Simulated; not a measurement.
# Hg2In, PBE: a self-consistent calculation at fixed positions

Program: an electronic-structure code (development build), plane waves with its own PAW datasets. The cell is a known structure type with other elements put in, then strained and with its atoms displaced. It was generated, and needn't be a real material.

## Input

Lengths are in Å, energies in eV and positions fractional. Keys for the starting density, mixing and convergence are left out.

```yaml
crystal:
  lattice:
    - [2.62621, 4.296245, 0.026325]
    - [-2.489037, 4.217048, 0.005167]
    - [0.013591, 0.011679, 3.3277]
  atoms:
    - { symbol: Hg, position: [0.339789, 0.354152, 0.533866] }
    - { symbol: Hg, position: [0.712031, 0.712903, 0.47484] }
    - { symbol: In, position: [0.070431, 0.950902, 0.007022] }
kpoints:
  mp_grid: { grid: [4, 4, 5], shift: [0.0, 0.0, 0.0] }
magnetization:
  spin_polarized: false
scf:
  occupations: { method: fermi_dirac }
  lower_state_search: "off"
hamiltonian:
  pseudopotentials: { kind: paw }
  xc: pbe
basis:
  ecutwfc: 420
```

## Result

- Free energy: -33224.5235 eV per cell, -11074.8412 eV per atom (its zero depends on the PAW datasets)
- Energy extrapolated to zero smearing: -33224.5112 eV per cell
- Valence electrons: 53
- k-points at the start of the run: 42
- Spin: not polarised

Electrons near each atom are the smooth valence density's integral over a sphere (radii in Å: Hg 1.40, In 1.40). The spheres may overlap, only waves up to 11 Å⁻¹ are summed, and the values aren't ionic charges.

| Atom | Electrons |
|---|---|
| Hg 1 | 18.62 |
| Hg 2 | 18.62 |
| In 3 | 11.37 |

Long-wave Fourier components of the smooth valence density, as its integral over the cell times exp(-iG·r), in electrons:

| h k l | d, Å | Re | Im |
|---|---|---|---|
| 1 0 0 | 4.445 | -3.40 | -2.17 |
| 0 1 0 | 4.323 | -3.98 | 5.74 |
| 1 1 0 | 4.255 | -9.75 | 6.26 |
| 0 0 1 | 3.328 | -18.4 | 0.37 |
| 1 0 1 | 2.678 | 18.2 | -5.51 |
| 1 0 -1 | 2.650 | 10.9 | -3.23 |
| 0 1 -1 | 2.641 | 11.8 | 1.26 |
| 0 1 1 | 2.633 | 19.1 | -1.35 |
| 1 1 1 | 2.630 | 17.0 | -5.62 |
| 1 1 -1 | 2.612 | 22.9 | -6.49 |
| 1 -1 0 | 2.557 | 26.1 | -3.36 |
| 2 1 0 | 2.514 | 22.4 | -13.6 |
| 1 2 0 | 2.448 | 22.4 | -9.75 |
| 2 0 0 | 2.223 | -8.44 | -0.23 |

This state isn't known to be the ground state.
